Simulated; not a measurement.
# BiRb2NaF6, r2SCAN: a self-consistent calculation at fixed positions

Program: an electronic-structure code (development build), plane waves with its own PAW datasets. The cell is strained, with displaced atoms. It was generated, and needn't be a real material.

## Input

Lengths are in Å, energies in eV and positions fractional. Keys for the starting density, mixing and convergence are left out.

```yaml
crystal:
  lattice:
    - [-0.018157, 4.411588, 4.439994]
    - [4.434792, -0.018183, 4.440021]
    - [4.423341, 4.400162, -0.006732]
  atoms:
    - { symbol: Bi, position: [0.056395, 0.990928, 0.950566] }
    - { symbol: Rb, position: [0.25751, 0.20807, 0.2127] }
    - { symbol: Rb, position: [0.756571, 0.736754, 0.732963] }
    - { symbol: Na, position: [0.503274, 0.527424, 0.459285] }
    - { symbol: F, position: [0.790168, 0.190079, 0.274483] }
    - { symbol: F, position: [0.258334, 0.735023, 0.2379] }
    - { symbol: F, position: [0.201258, 0.753062, 0.785104] }
    - { symbol: F, position: [0.763794, 0.254183, 0.78293] }
    - { symbol: F, position: [0.228443, 0.239148, 0.730419] }
    - { symbol: F, position: [0.736031, 0.766706, 0.242153] }
kpoints:
  mp_grid: { grid: [4, 4, 4], shift: [0.0, 0.5, 0.0] }
magnetization:
  spin_polarized: false
scf:
  occupations: { method: gaussian, width: 0.1154 }
  lower_state_search: "off"
hamiltonian:
  pseudopotentials: { kind: paw }
  xc: r2scan
basis:
  ecutwfc: 500
```

## Result

- Free energy: -25322.0254 eV per cell, -2532.2025 eV per atom (its zero depends on the PAW datasets)
- Energy extrapolated to zero smearing: -25322.0254 eV per cell
- Valence electrons: 84
- k-points at the start of the run: 32
- Spin: not polarised

Electrons near each atom are the smooth valence density's integral over a sphere (radii in Å: Bi 1.40, Rb 1.40, Na 1.40, F 0.96). The spheres may overlap, only waves up to 11 Å⁻¹ are summed, and the values aren't ionic charges.

| Atom | Electrons |
|---|---|
| Bi 1 | 13.50 |
| Rb 2 | 7.46 |
| Rb 3 | 7.46 |
| Na 4 | 8.51 |
| F 5 | 6.72 |
| F 6 | 6.77 |
| F 7 | 6.88 |
| F 8 | 6.76 |
| F 9 | 6.85 |
| F 10 | 6.73 |

Long-wave Fourier components of the smooth valence density, as its integral over the cell times exp(-iG·r), in electrons:

| h k l | d, Å | Re | Im |
|---|---|---|---|
| 0 1 0 | 5.129 | 7.75 | 2.62 |
| 1 0 0 | 5.129 | 7.01 | -3.39 |
| 0 0 1 | 5.112 | 5.90 | 1.03 |
| 1 1 1 | 5.101 | 5.80 | -0.95 |
| 1 1 0 | 4.443 | 18.3 | -5.10 |
| 0 1 1 | 4.438 | 19.1 | 0.92 |
| 1 0 1 | 4.415 | 18.3 | 1.96 |
| 1 0 -1 | 3.142 | 11.0 | -11.4 |
| 1 -1 0 | 3.140 | 12.8 | 0.05 |
| 1 2 1 | 3.138 | 11.5 | -1.00 |
| 0 1 -1 | 3.134 | 10.9 | -0.72 |
| 2 1 1 | 3.129 | 12.0 | -1.14 |
| 1 1 2 | 3.119 | 11.0 | 15.2 |
| 1 -1 -1 | 2.681 | -8.03 | -4.52 |

This state isn't known to be the ground state.
